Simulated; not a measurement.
# Rb4Se6Ir2, PBE: a self-consistent calculation at fixed positions

Program: an electronic-structure code (development build), plane waves with its own PAW datasets. The cell is a known structure type with other elements put in, then strained and with its atoms displaced. It was generated, and needn't be a real material.

## Input

Lengths are in Å, energies in eV and positions fractional. Keys for the starting density, mixing and convergence are left out.

```yaml
crystal:
  lattice:
    - [-0.040623, 7.318566, -0.014894]
    - [6.934464, -3.698821, 0.072014]
    - [-1.392038, 3.683888, -8.158528]
  atoms:
    - { symbol: Rb, position: [0.8112, 0.422294, 0.815971] }
    - { symbol: Rb, position: [0.187535, 0.552405, 0.178438] }
    - { symbol: Se, position: [0.153706, 0.855498, 0.586037] }
    - { symbol: Se, position: [0.881964, 0.17318, 0.404482] }
    - { symbol: Ir, position: [0.131583, 0.078736, 0.828133] }
    - { symbol: Ir, position: [0.897288, 0.97503, 0.195098] }
    - { symbol: Se, position: [0.292019, 0.987687, 0.994205] }
    - { symbol: Se, position: [0.693831, 0.98476, 0.984461] }
    - { symbol: Rb, position: [0.577325, 0.802531, 0.610842] }
    - { symbol: Rb, position: [0.414491, 0.221717, 0.381331] }
    - { symbol: Se, position: [0.284313, 0.374979, 0.794276] }
    - { symbol: Se, position: [0.737314, 0.662631, 0.22868] }
kpoints:
  mp_grid: { grid: [3, 3, 3], shift: [0.5, 0.5, 0.0] }
magnetization:
  spin_polarized: false
scf:
  occupations: { method: fermi_dirac }
  lower_state_search: "off"
hamiltonian:
  pseudopotentials: { kind: paw }
  xc: pbe
basis:
  ecutwfc: 420
```

## Result

- Free energy: -69757.9537 eV per cell, -5813.1628 eV per atom (its zero depends on the PAW datasets)
- Energy extrapolated to zero smearing: -69757.7573 eV per cell
- Valence electrons: 166
- k-points at the start of the run: 14
- Spin: not polarised

Electrons near each atom are the smooth valence density's integral over a sphere (radii in Å: Rb 1.40, Se 1.40, Ir 1.40). The spheres may overlap, only waves up to 11 Å⁻¹ are summed, and the values aren't ionic charges.

| Atom | Electrons |
|---|---|
| Rb 1 | 7.45 |
| Rb 2 | 7.45 |
| Se 3 | 15.10 |
| Se 4 | 15.69 |
| Ir 5 | 16.12 |
| Ir 6 | 16.39 |
| Se 7 | 14.84 |
| Se 8 | 14.79 |
| Rb 9 | 7.48 |
| Rb 10 | 7.47 |
| Se 11 | 15.42 |
| Se 12 | 15.22 |

Long-wave Fourier components of the smooth valence density, as its integral over the cell times exp(-iG·r), in electrons:

| h k l | d, Å | Re | Im |
|---|---|---|---|
| 0 0 1 | 8.138 | 18.3 | -0.28 |
| 0 1 0 | 6.807 | 45.7 | -2.81 |
| 1 -1 1 | 6.204 | 18.2 | -1.48 |
| 1 0 0 | 6.139 | 20.6 | -4.48 |
| 1 -1 0 | 5.844 | 28.7 | 4.96 |
| 1 0 1 | 5.816 | 34.4 | -8.69 |
| 0 1 -1 | 5.739 | 1.28 | 0.11 |
| 0 1 1 | 4.822 | 26.2 | -1.64 |
| 1 -1 2 | 4.348 | -46.1 | 2.50 |
| 1 0 -1 | 4.315 | -43.1 | 3.67 |
| 0 0 2 | 4.069 | -9.83 | 9.61 |
| 1 -1 -1 | 3.991 | -2.48 | 4.66 |
| 1 0 2 | 3.991 | -12.7 | -4.09 |
| 1 -2 1 | 3.905 | 6.43 | 1.82 |

This state isn't known to be the ground state.
